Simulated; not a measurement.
# BrCl6K2, PBE: a self-consistent calculation at fixed positions

Program: an electronic-structure code (development build), plane waves with its own PAW datasets. The cell is a known structure type with other elements put in, at an estimated volume. It was generated, and needn't be a real material.

## Input

Lengths are in Å, energies in eV and positions fractional. Keys for the starting density, mixing and convergence are left out.

```yaml
crystal:
  lattice:
    - [0.0, 5.093674, 5.093674]
    - [5.093674, 0.0, 5.093674]
    - [5.093674, 5.093674, 0.0]
  atoms:
    - { symbol: Br, position: [0.0, 0.0, 0.0] }
    - { symbol: Cl, position: [0.7601, 0.2399, 0.7601] }
    - { symbol: Cl, position: [0.7601, 0.2399, 0.2399] }
    - { symbol: Cl, position: [0.2399, 0.7601, 0.2399] }
    - { symbol: Cl, position: [0.2399, 0.7601, 0.7601] }
    - { symbol: Cl, position: [0.7601, 0.7601, 0.2399] }
    - { symbol: Cl, position: [0.2399, 0.2399, 0.7601] }
    - { symbol: K, position: [0.75, 0.75, 0.75] }
    - { symbol: K, position: [0.25, 0.25, 0.25] }
kpoints:
  mp_grid: { grid: [3, 3, 3], shift: [0.0, 0.0, 0.0] }
magnetization:
  spin_polarized: false
scf:
  occupations: { method: methfessel_paxton, width: 0.2211 }
  lower_state_search: "off"
hamiltonian:
  pseudopotentials: { kind: paw }
  xc: pbe
total_charge: -2
basis:
  ecutwfc: 420
```

## Result

- Free energy: -12334.3818 eV per cell, -1370.4869 eV per atom (its zero depends on the PAW datasets)
- Energy extrapolated to zero smearing: -12334.3726 eV per cell
- Valence electrons: 69
- k-points at the start of the run: 4
- Spin: not polarised

Electrons near each atom are the smooth valence density's integral over a sphere (radii in Å: Br 1.40, Cl 1.28, K 1.40). The spheres may overlap, only waves up to 11 Å⁻¹ are summed, and the values aren't ionic charges.

| Atom | Electrons |
|---|---|
| Br 1 | 6.34 |
| Cl 2 | 6.26 |
| Cl 3 | 6.26 |
| Cl 4 | 6.26 |
| Cl 5 | 6.26 |
| Cl 6 | 6.26 |
| Cl 7 | 6.26 |
| K 8 | 7.80 |
| K 9 | 7.80 |

Long-wave Fourier components of the smooth valence density, as its integral over the cell times exp(-iG·r), in electrons:

| h k l | d, Å | Re | Im |
|---|---|---|---|
| 0 0 1 | 5.882 | 7.58 | 0.00 |
| 0 1 0 | 5.882 | 7.58 | 0.00 |
| 1 0 0 | 5.882 | 7.58 | 0.00 |
| 1 1 1 | 5.882 | 7.58 | 0.00 |
| 0 1 1 | 5.094 | 2.60 | 0.00 |
| 1 0 1 | 5.094 | 2.60 | 0.00 |
| 1 1 0 | 5.094 | 2.60 | 0.00 |
| 1 2 1 | 3.602 | 6.47 | 0.00 |
| 2 1 1 | 3.602 | 6.47 | 0.00 |
| 0 1 -1 | 3.602 | 6.47 | 0.00 |
| 1 0 -1 | 3.602 | 6.47 | 0.00 |
| 1 1 2 | 3.602 | 6.47 | 0.00 |
| 1 -1 0 | 3.602 | 6.47 | 0.00 |
| 0 1 2 | 3.072 | 2.40 | 0.00 |

This state isn't known to be the ground state.
